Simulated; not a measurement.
# Ag9S3I3, PBE: a self-consistent calculation at fixed positions

Program: an electronic-structure code (development build), plane waves with its own PAW datasets. The cell is a slab in vacuum. It was generated, and needn't be a real material.

## Input

Lengths are in Å, energies in eV and positions fractional. Keys for the starting density, mixing and convergence are left out.

```yaml
crystal:
  lattice:
    - [4.965685, 0.0, 0.0]
    - [-0.242623, 5.030618, 0.0]
    - [0.0, 0.0, 29.63518065]
  atoms:
    - { symbol: Ag, position: [0.502537, 0.966491, 0.37364904] }
    - { symbol: Ag, position: [0.532332, 0.967521, 0.54297109] }
    - { symbol: Ag, position: [0.463353, 0.010136, 0.71317874] }
    - { symbol: Ag, position: [0.961619, 0.548682, 0.3433162] }
    - { symbol: Ag, position: [0.071126, 0.642657, 0.52439351] }
    - { symbol: Ag, position: [0.966557, 0.632273, 0.6843922] }
    - { symbol: Ag, position: [0.856271, 0.031675, 0.28912366] }
    - { symbol: Ag, position: [0.911149, 0.065605, 0.46202401] }
    - { symbol: Ag, position: [0.86261, 0.102597, 0.62345612] }
    - { symbol: S, position: [0.019922, 0.053592, 0.3758193] }
    - { symbol: S, position: [0.965705, 0.041645, 0.53964744] }
    - { symbol: S, position: [0.930403, 0.17769, 0.71181795] }
    - { symbol: I, position: [0.516995, 0.509577, 0.28682127] }
    - { symbol: I, position: [0.466744, 0.544096, 0.4550083] }
    - { symbol: I, position: [0.451808, 0.647464, 0.61757804] }
kpoints:
  mp_grid: { grid: [4, 4, 1], shift: [0.0, 0.0, 0.0] }
magnetization:
  spin_polarized: false
scf:
  occupations: { method: fermi_dirac, width: 0.1171 }
hamiltonian:
  pseudopotentials: { kind: paw }
  xc: pbe
efield:
  axis: 3
  dipole_correction: true
basis:
  ecutwfc: 420
```

## Result

- Free energy: -93558.5058 eV per cell, -6237.2337 eV per atom (its zero depends on the PAW datasets)
- Energy extrapolated to zero smearing: -93558.4813 eV per cell
- Valence electrons: 240
- k-points at the start of the run: 10
- Spin: not polarised

Electrons near each atom are the smooth valence density's integral over a sphere (radii in Å: Ag 1.40, S 1.32, I 1.40). The spheres may overlap, only waves up to 11 Å⁻¹ are summed, and the values aren't ionic charges.

| Atom | Electrons |
|---|---|
| Ag 1 | 17.95 |
| Ag 2 | 18.23 |
| Ag 3 | 17.89 |
| Ag 4 | 17.93 |
| Ag 5 | 18.18 |
| Ag 6 | 17.93 |
| Ag 7 | 17.86 |
| Ag 8 | 18.03 |
| Ag 9 | 17.94 |
| S 10 | 5.30 |
| S 11 | 5.82 |
| S 12 | 5.26 |
| I 13 | 15.06 |
| I 14 | 15.06 |
| I 15 | 15.08 |

Long-wave Fourier components of the smooth valence density, as its integral over the cell times exp(-iG·r), in electrons:

| h k l | d, Å | Re | Im |
|---|---|---|---|
| 0 0 1 | 29.635 | -153 | -1.85 |
| 0 0 2 | 14.818 | -1.88 | -2.51 |
| 0 0 3 | 9.878 | 54.8 | 8.78 |
| 0 0 4 | 7.409 | 5.59 | -9.35 |
| 0 0 5 | 5.927 | -53.7 | 5.04 |
| 0 1 0 | 5.031 | 30.1 | 24.6 |
| 1 0 0 | 4.960 | 5.05 | 30.4 |
| 0 1 1 | 4.960 | -26.6 | -8.29 |
| 0 1 -1 | 4.960 | -13.8 | -31.7 |
| 0 0 6 | 4.939 | 25.9 | -1.56 |
| 1 0 1 | 4.892 | 5.68 | -14.4 |
| 1 0 -1 | 4.892 | -15.6 | -15.0 |
| 0 1 2 | 4.764 | 12.7 | 3.46 |
| 0 1 -2 | 4.764 | -3.73 | 13.5 |

This state isn't known to be the ground state.
